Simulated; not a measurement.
# SmAg6C3H3, RPBE: a self-consistent calculation at fixed positions

Program: an electronic-structure code (development build), plane waves with its own PAW datasets. The cell is a known structure type with other elements put in, at an estimated volume. It was generated, and needn't be a real material.

## Input

Lengths are in Å, energies in eV and positions fractional. Keys for the starting density, mixing and convergence are left out.

```yaml
crystal:
  lattice:
    - [6.087906, 3.514848, 1.548008]
    - [-6.087906, 3.514848, 1.548008]
    - [0.0, -7.029708, 1.548008]
  atoms:
    - { symbol: Sm, position: [0.8458, 0.8457, 0.8458] }
    - { symbol: Ag, position: [0.9631, 0.5658, 0.9631] }
    - { symbol: Ag, position: [0.9631, 0.9631, 0.5658] }
    - { symbol: Ag, position: [0.5658, 0.9631, 0.9631] }
    - { symbol: Ag, position: [0.2575, 0.514, 0.2575] }
    - { symbol: Ag, position: [0.2575, 0.2575, 0.514] }
    - { symbol: Ag, position: [0.514, 0.2575, 0.2575] }
    - { symbol: C, position: [0.2319, 0.6942, 0.2319] }
    - { symbol: C, position: [0.2319, 0.2319, 0.6942] }
    - { symbol: C, position: [0.6942, 0.2319, 0.2319] }
    - { symbol: H, position: [0.468779, 0.984352, 0.468779] }
    - { symbol: H, position: [0.468779, 0.468779, 0.984351] }
    - { symbol: H, position: [0.984352, 0.468779, 0.468779] }
kpoints:
  mp_grid: { grid: [4, 4, 4], shift: [0.0, 0.0, 0.0] }
magnetization:
  spin_polarized: false
scf:
  occupations: { method: fermi_dirac }
  lower_state_search: "off"
hamiltonian:
  pseudopotentials: { kind: paw }
  xc: rpbe
basis:
  ecutwfc: 420
```

## Result

- Free energy: -54597.8816 eV per cell, -4199.8370 eV per atom (its zero depends on the PAW datasets)
- Energy extrapolated to zero smearing: -54597.4644 eV per cell
- Valence electrons: 145
- k-points at the start of the run: 24
- Spin: not polarised

Electrons near each atom are the smooth valence density's integral over a sphere (radii in Å: Sm 1.40, Ag 1.40, C 1.06, H 0.66). The spheres may overlap, only waves up to 11 Å⁻¹ are summed, and the values aren't ionic charges.

| Atom | Electrons |
|---|---|
| Sm 1 | 13.99 |
| Ag 2 | 19.21 |
| Ag 3 | 19.21 |
| Ag 4 | 19.21 |
| Ag 5 | 19.21 |
| Ag 6 | 19.21 |
| Ag 7 | 19.21 |
| C 8 | 6.94 |
| C 9 | 6.94 |
| C 10 | 6.94 |
| H 11 | 0.72 |
| H 12 | 0.72 |
| H 13 | 0.72 |

Long-wave Fourier components of the smooth valence density, as its integral over the cell times exp(-iG·r), in electrons:

| h k l | d, Å | Re | Im |
|---|---|---|---|
| 0 1 -1 | 6.088 | 14.6 | 0.01 |
| 1 -1 0 | 6.088 | 14.6 | -0.01 |
| 1 0 -1 | 6.088 | 14.6 | 0.00 |
| 1 0 0 | 4.250 | 4.39 | -10.1 |
| 0 0 1 | 4.250 | 4.39 | -10.1 |
| 0 1 0 | 4.250 | 4.39 | -10.1 |
| 1 -2 1 | 3.515 | -26.7 | -1.12 |
| 1 1 -2 | 3.515 | -26.7 | -1.10 |
| 2 -1 -1 | 3.515 | -26.7 | 1.10 |
| 1 -1 1 | 3.485 | -41.6 | 19.2 |
| 1 1 -1 | 3.485 | -41.7 | 19.2 |
| 1 -1 -1 | 3.485 | -41.7 | -19.2 |
| 0 2 -2 | 3.044 | 24.4 | 0.01 |
| 2 -2 0 | 3.044 | 24.4 | -0.01 |

This state isn't known to be the ground state.
